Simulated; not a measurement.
# Pb4Y2, a composed functional: a self-consistent calculation at fixed positions

Program: an electronic-structure code (development build), plane waves with its own PAW datasets. The cell is strained, with displaced atoms. It was generated, and needn't be a real material.

## Input

Lengths are in Å, energies in eV and positions fractional. Keys for the starting density, mixing and convergence are left out.

```yaml
crystal:
  lattice:
    - [4.558687, -2.3e-05, 0.012136]
    - [2.279385, -8.232943, 0.000207]
    - [-0.011869, -0.003169, -4.422489]
  atoms:
    - { symbol: Pb, position: [0.427048, 0.139476, 0.76567] }
    - { symbol: Pb, position: [0.583424, 0.858048, 0.255197] }
    - { symbol: "Y", position: [0.100347, 0.796511, 0.748395] }
    - { symbol: "Y", position: [0.888271, 0.205939, 0.243079] }
    - { symbol: Pb, position: [0.750417, 0.505758, 0.73646] }
    - { symbol: Pb, position: [0.246833, 0.501889, 0.262888] }
kpoints:
  mp_grid: { grid: [3, 1, 2], shift: [0, 0, 0] }
magnetization:
  spin_polarized: false
scf:
  occupations: { method: fermi_dirac }
hamiltonian:
  pseudopotentials: { kind: paw }
  xc: { exchange: pbesol, correlation: pbesol, exx: { coeff: 0.078 } }
basis:
  ecutwfc: 420
```

## Result

The hybrid ran on the mesh above. Its free energy and density were then corrected to a 4×3×4 mesh, by adding the change that a PBEsol run showed between the two meshes.

- Free energy: -54676.6373 eV per cell, -9112.7729 eV per atom (its zero depends on the PAW datasets)
- Valence electrons: 78
- k-points at the start of the run: 4
- Spin: not polarised

Electrons near each atom are the smooth valence density's integral over a sphere (radii in Å: Pb 1.40, Y 1.40). The spheres may overlap, only waves up to 11 Å⁻¹ are summed, and the values aren't ionic charges.

| Atom | Electrons |
|---|---|
| Pb 1 | 12.13 |
| Pb 2 | 12.13 |
| Y 3 | 8.84 |
| Y 4 | 8.82 |
| Pb 5 | 12.12 |
| Pb 6 | 12.12 |

Long-wave Fourier components of the smooth valence density, as its integral over the cell times exp(-iG·r), in electrons:

| h k l | d, Å | Re | Im |
|---|---|---|---|
| 0 1 0 | 8.233 | -3.82 | 0.69 |
| 0 0 1 | 4.422 | -0.78 | -0.03 |
| 1 1 0 | 4.393 | -7.29 | 0.83 |
| 1 0 0 | 4.393 | -6.13 | 1.00 |
| 0 2 0 | 4.117 | 3.76 | -0.81 |
| 0 1 1 | 3.898 | 3.48 | -1.15 |
| 0 1 -1 | 3.894 | 0.57 | -1.54 |
| 1 2 0 | 3.507 | -8.44 | -0.01 |
| 1 -1 0 | 3.507 | -7.90 | -0.07 |
| 1 0 -1 | 3.126 | 1.22 | -0.22 |
| 1 1 -1 | 3.124 | -3.61 | 0.50 |
| 1 1 1 | 3.109 | 3.05 | 0.03 |
| 1 0 1 | 3.108 | -1.91 | -0.40 |
| 0 2 1 | 3.015 | 8.07 | -0.77 |

This state isn't known to be the ground state.
